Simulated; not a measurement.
# NaLi5Sn4, BLYP: a self-consistent calculation at fixed positions

Program: an electronic-structure code (development build), plane waves with its own PAW datasets. The cell is disordered. It was generated, and needn't be a real material.

## Input

Lengths are in Å, energies in eV and positions fractional. Keys for the starting density, mixing and convergence are left out.

```yaml
crystal:
  lattice:
    - [6.121796, -0.102005, -0.174049]
    - [-0.360538, 6.482463, 0.362038]
    - [1.165092, 0.188642, 5.727861]
  atoms:
    - { symbol: Na, position: [0.064573, 0.286028, 0.366023] }
    - { symbol: Li, position: [0.639212, 0.481177, 0.497539] }
    - { symbol: Li, position: [0.584986, 0.218109, 0.158473] }
    - { symbol: Sn, position: [0.413735, 0.042273, 0.755239] }
    - { symbol: Sn, position: [0.672141, 0.648307, 0.033332] }
    - { symbol: Li, position: [0.119271, 0.784051, 0.112842] }
    - { symbol: Sn, position: [0.291209, 0.448933, 0.877809] }
    - { symbol: Li, position: [0.740684, 0.903442, 0.410803] }
    - { symbol: Sn, position: [0.896836, 0.041585, 0.834451] }
    - { symbol: Li, position: [0.013885, 0.670487, 0.631079] }
kpoints:
  mp_grid: { grid: [3, 3, 3], shift: [0.5, 0.5, 0.5] }
magnetization:
  spin_polarized: false
scf:
  occupations: { method: fermi_dirac }
  lower_state_search: "off"
hamiltonian:
  pseudopotentials: { kind: paw }
  xc: blyp
basis:
  ecutwfc: 420
```

## Result

- Free energy: -26677.3096 eV per cell, -2667.7310 eV per atom (its zero depends on the PAW datasets)
- Energy extrapolated to zero smearing: -26677.2354 eV per cell
- Valence electrons: 80
- k-points at the start of the run: 14
- Spin: not polarised

Electrons near each atom are the smooth valence density's integral over a sphere (radii in Å: Na 1.40, Li 1.40, Sn 1.40). The spheres may overlap, only waves up to 11 Å⁻¹ are summed, and the values aren't ionic charges.

| Atom | Electrons |
|---|---|
| Na 1 | 8.31 |
| Li 2 | 2.60 |
| Li 3 | 2.61 |
| Sn 4 | 12.25 |
| Sn 5 | 12.31 |
| Li 6 | 2.62 |
| Sn 7 | 12.33 |
| Li 8 | 2.63 |
| Sn 9 | 12.32 |
| Li 10 | 2.64 |

Long-wave Fourier components of the smooth valence density, as its integral over the cell times exp(-iG·r), in electrons:

| h k l | d, Å | Re | Im |
|---|---|---|---|
| 0 1 0 | 6.459 | 2.21 | -4.96 |
| 1 0 0 | 6.012 | -1.52 | 0.68 |
| 0 0 1 | 5.739 | 18.1 | 18.5 |
| 1 -1 0 | 4.607 | 15.7 | 10.2 |
| 1 0 1 | 4.576 | 1.07 | -2.72 |
| 0 1 1 | 4.495 | -2.31 | 20.1 |
| 1 1 0 | 4.219 | -8.03 | 1.68 |
| 0 1 -1 | 4.111 | -7.11 | -4.47 |
| 1 0 -1 | 3.826 | -14.3 | 7.89 |
| 1 1 1 | 3.742 | -7.20 | 5.23 |
| 1 -1 1 | 3.726 | 11.7 | 2.08 |
| 1 -1 -1 | 3.473 | 11.8 | 2.72 |
| 0 2 0 | 3.229 | 11.4 | -8.25 |
| 1 1 -1 | 3.136 | 14.5 | 3.77 |

This state isn't known to be the ground state.
